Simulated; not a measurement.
# NaSc2, PBE: a self-consistent calculation at fixed positions

Program: an electronic-structure code (development build), plane waves with its own PAW datasets. The cell is a stack of two films. It was generated, and needn't be a real material.

## Input

Lengths are in Å, energies in eV and positions fractional. Keys for the starting density, mixing and convergence are left out.

```yaml
crystal:
  lattice:
    - [3.434366, 0.014085, -0.021827]
    - [-1.399549, 3.007195, 0.05867]
    - [-0.052713, 0.13233, 8.20389]
  atoms:
    - { symbol: Na, position: [0.809576, 0.700989, 0.190601] }
    - { symbol: Sc, position: [0.354971, 0.233837, 0.584656] }
    - { symbol: Sc, position: [0.024983, 0.530792, 0.866923] }
kpoints:
  mp_grid: { grid: [6, 6, 3], shift: [0.0, 0.5, 0.0] }
magnetization:
  spin_polarized: false
scf:
  occupations: { method: fermi_dirac }
  lower_state_search: "off"
hamiltonian:
  pseudopotentials: { kind: paw }
  xc: pbe
basis:
  ecutwfc: 420
```

## Result

- Free energy: -5757.1643 eV per cell, -1919.0548 eV per atom (its zero depends on the PAW datasets)
- Energy extrapolated to zero smearing: -5757.0829 eV per cell
- Valence electrons: 31
- k-points at the start of the run: 54
- Spin: not polarised

Electrons near each atom are the smooth valence density's integral over a sphere (radii in Å: Na 1.40, Sc 1.40). The spheres may overlap, only waves up to 11 Å⁻¹ are summed, and the values aren't ionic charges.

| Atom | Electrons |
|---|---|
| Na 1 | 8.32 |
| Sc 2 | 9.42 |
| Sc 3 | 9.46 |

Long-wave Fourier components of the smooth valence density, as its integral over the cell times exp(-iG·r), in electrons:

| h k l | d, Å | Re | Im |
|---|---|---|---|
| 0 0 1 | 8.200 | 1.18 | 4.68 |
| 0 0 2 | 4.100 | -2.60 | -4.15 |
| 1 0 0 | 3.120 | 4.88 | 0.14 |
| 0 1 0 | 3.012 | -7.52 | 1.30 |
| 1 0 1 | 2.918 | 16.9 | 6.08 |
| 1 0 -1 | 2.914 | -0.84 | 5.35 |
| 0 1 1 | 2.857 | 2.84 | 5.86 |
| 1 -1 0 | 2.840 | 3.36 | -8.47 |
| 0 1 -1 | 2.798 | -12.9 | 10.2 |
| 0 0 3 | 2.733 | -10.2 | 12.0 |
| 1 -1 -1 | 2.708 | -4.00 | 8.52 |
| 1 -1 1 | 2.660 | -7.03 | -4.91 |
| 1 0 2 | 2.485 | -2.71 | 0.40 |
| 1 0 -2 | 2.480 | -4.75 | -12.6 |

This state isn't known to be the ground state.
